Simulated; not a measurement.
# Sr3As3Na3, RPBE: a self-consistent calculation at fixed positions

Program: an electronic-structure code (development build), plane waves with its own PAW datasets. The cell is strained, with displaced atoms. It was generated, and needn't be a real material.

## Input

Lengths are in Å, energies in eV and positions fractional. Keys for the starting density, mixing and convergence are left out.

```yaml
crystal:
  lattice:
    - [3.935019, 7.31434, -0.132983]
    - [-3.774132, 7.221452, -0.16482]
    - [0.018645, -0.100694, 4.605111]
  atoms:
    - { symbol: Sr, position: [0.569917, 0.42561, 0.490861] }
    - { symbol: Sr, position: [0.409125, 0.012748, 0.506999] }
    - { symbol: Sr, position: [0.001035, 0.588755, 0.532003] }
    - { symbol: As, position: [0.981102, 0.017103, 0.52943] }
    - { symbol: As, position: [0.325928, 0.353804, 0.989872] }
    - { symbol: As, position: [0.660356, 0.660395, 0.984371] }
    - { symbol: Na, position: [0.264561, 0.73168, 0.001354] }
    - { symbol: Na, position: [0.752118, 0.022868, 0.974704] }
    - { symbol: Na, position: [0.997539, 0.243556, 0.997732] }
kpoints:
  mp_grid: { grid: [3, 3, 4], shift: [0.5, 0.0, 0.0] }
magnetization:
  spin_polarized: false
scf:
  occupations: { method: fermi_dirac }
  lower_state_search: "off"
hamiltonian:
  pseudopotentials: { kind: paw }
  xc: rpbe
basis:
  ecutwfc: 420
```

## Result

- Free energy: -29713.4725 eV per cell, -3301.4969 eV per atom (its zero depends on the PAW datasets)
- Energy extrapolated to zero smearing: -29713.4719 eV per cell
- Valence electrons: 102
- k-points at the start of the run: 19
- Spin: not polarised

Electrons near each atom are the smooth valence density's integral over a sphere (radii in Å: Sr 1.40, As 1.40, Na 1.40). The spheres may overlap, only waves up to 11 Å⁻¹ are summed, and the values aren't ionic charges.

| Atom | Electrons |
|---|---|
| Sr 1 | 8.02 |
| Sr 2 | 7.98 |
| Sr 3 | 8.00 |
| As 4 | 14.00 |
| As 5 | 14.06 |
| As 6 | 14.00 |
| Na 7 | 8.35 |
| Na 8 | 8.33 |
| Na 9 | 8.33 |

Long-wave Fourier components of the smooth valence density, as the integral over the cell of the density times exp(-iG·r), in electrons:

| h k l | d, Å | Re | Im |
|---|---|---|---|
| 1 1 0 | 7.261 | 6.06 | 1.04 |
| 1 0 0 | 6.875 | 1.48 | 0.25 |
| 0 1 0 | 6.743 | -0.59 | -2.01 |
| 0 0 1 | 4.602 | 15.6 | 6.91 |
| 2 1 0 | 4.143 | 21.2 | 0.43 |
| 1 2 0 | 4.057 | 21.3 | 0.41 |
| 1 1 -1 | 3.964 | -7.56 | -0.45 |
| 1 -1 0 | 3.854 | 20.8 | 9.29 |
| 0 1 -1 | 3.851 | -13.4 | -0.98 |
| 1 0 -1 | 3.846 | -10.4 | -3.73 |
| 1 1 1 | 3.814 | -9.70 | -0.65 |
| 1 0 1 | 3.803 | -13.2 | 1.41 |
| 0 1 1 | 3.753 | -14.3 | 2.53 |
| 2 2 0 | 3.631 | 1.38 | 1.94 |

This state isn't known to be the ground state.
